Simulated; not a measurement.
# As4Ti4, PBE: a self-consistent calculation at fixed positions

Program: an electronic-structure code (development build), plane waves with its own PAW datasets. The cell is strained, with displaced atoms. It was generated, and needn't be a real material.

## Input

Lengths are in Å, energies in eV and positions fractional. Keys for the starting density, mixing and convergence are left out.

```yaml
crystal:
  lattice:
    - [1.721473, 3.129796, 0.032497]
    - [-1.863956, 3.212059, -0.018481]
    - [0.171788, 0.027269, 12.355664]
  atoms:
    - { symbol: As, position: [0.000609, 0.009688, 0.998755] }
    - { symbol: As, position: [0.01096, 0.976771, 0.502522] }
    - { symbol: As, position: [0.298653, 0.340151, 0.753127] }
    - { symbol: As, position: [0.711175, 0.611098, 0.250695] }
    - { symbol: Ti, position: [0.357087, 0.322072, 0.124227], spin: 1, spin_axis: [0.0139, 0.00221, 0.9999] }
    - { symbol: Ti, position: [0.648952, 0.70707, 0.615389], spin: 1, spin_axis: [0.0139, 0.00221, 0.9999] }
    - { symbol: Ti, position: [0.351112, 0.308048, 0.384858], spin: 1, spin_axis: [0.0139, 0.00221, 0.9999] }
    - { symbol: Ti, position: [0.656761, 0.683217, 0.870895], spin: 1, spin_axis: [0.0139, 0.00221, 0.9999] }
kpoints:
  mp_grid: { grid: [6, 6, 2], shift: [0.5, 0.0, 0.5] }
magnetization:
  noncollinear: true
  spin_orbit: false
scf:
  occupations: { method: fermi_dirac }
hamiltonian:
  pseudopotentials: { kind: paw }
  xc: pbe
basis:
  ecutwfc: 420
```

## Result

- Free energy: -29430.1004 eV per cell, -3678.7625 eV per atom (its zero depends on the PAW datasets)
- Energy extrapolated to zero smearing: -29430.0213 eV per cell
- Valence electrons: 108
- k-points at the start of the run: 36
- Spin: spinor wavefunctions, with every site's spin moment under 0.01 μB

Electrons near each atom are the smooth valence density's integral over a sphere (radii in Å: As 1.40, Ti 1.40). The spheres may overlap, only waves up to 11 Å⁻¹ are summed, and the values aren't ionic charges.

| Atom | Electrons |
|---|---|
| As 1 | 14.37 |
| As 2 | 14.54 |
| As 3 | 14.37 |
| As 4 | 14.32 |
| Ti 5 | 10.96 |
| Ti 6 | 11.01 |
| Ti 7 | 10.96 |
| Ti 8 | 11.02 |

Long-wave Fourier components of the smooth valence density, as its integral over the cell times exp(-iG·r), in electrons:

| h k l | d, Å | Re | Im |
|---|---|---|---|
| 0 0 1 | 12.352 | -0.92 | 0.60 |
| 0 0 2 | 6.176 | 2.06 | 0.42 |
| 0 0 3 | 4.117 | -3.45 | 0.25 |
| 0 1 0 | 3.181 | -3.96 | -0.88 |
| 1 1 0 | 3.168 | -6.60 | -0.40 |
| 0 1 -1 | 3.097 | 2.88 | -5.74 |
| 0 0 4 | 3.088 | 11.9 | -2.22 |
| 1 1 1 | 3.073 | 1.56 | -4.05 |
| 1 1 -1 | 3.065 | 1.14 | 1.77 |
| 0 1 1 | 3.064 | -4.68 | 0.58 |
| 1 0 0 | 3.059 | -2.56 | -0.19 |
| 1 0 1 | 2.988 | 3.69 | 0.47 |
| 1 0 -1 | 2.951 | -2.81 | 0.66 |
| 0 1 -2 | 2.854 | 30.8 | 3.26 |

This state isn't known to be the ground state.
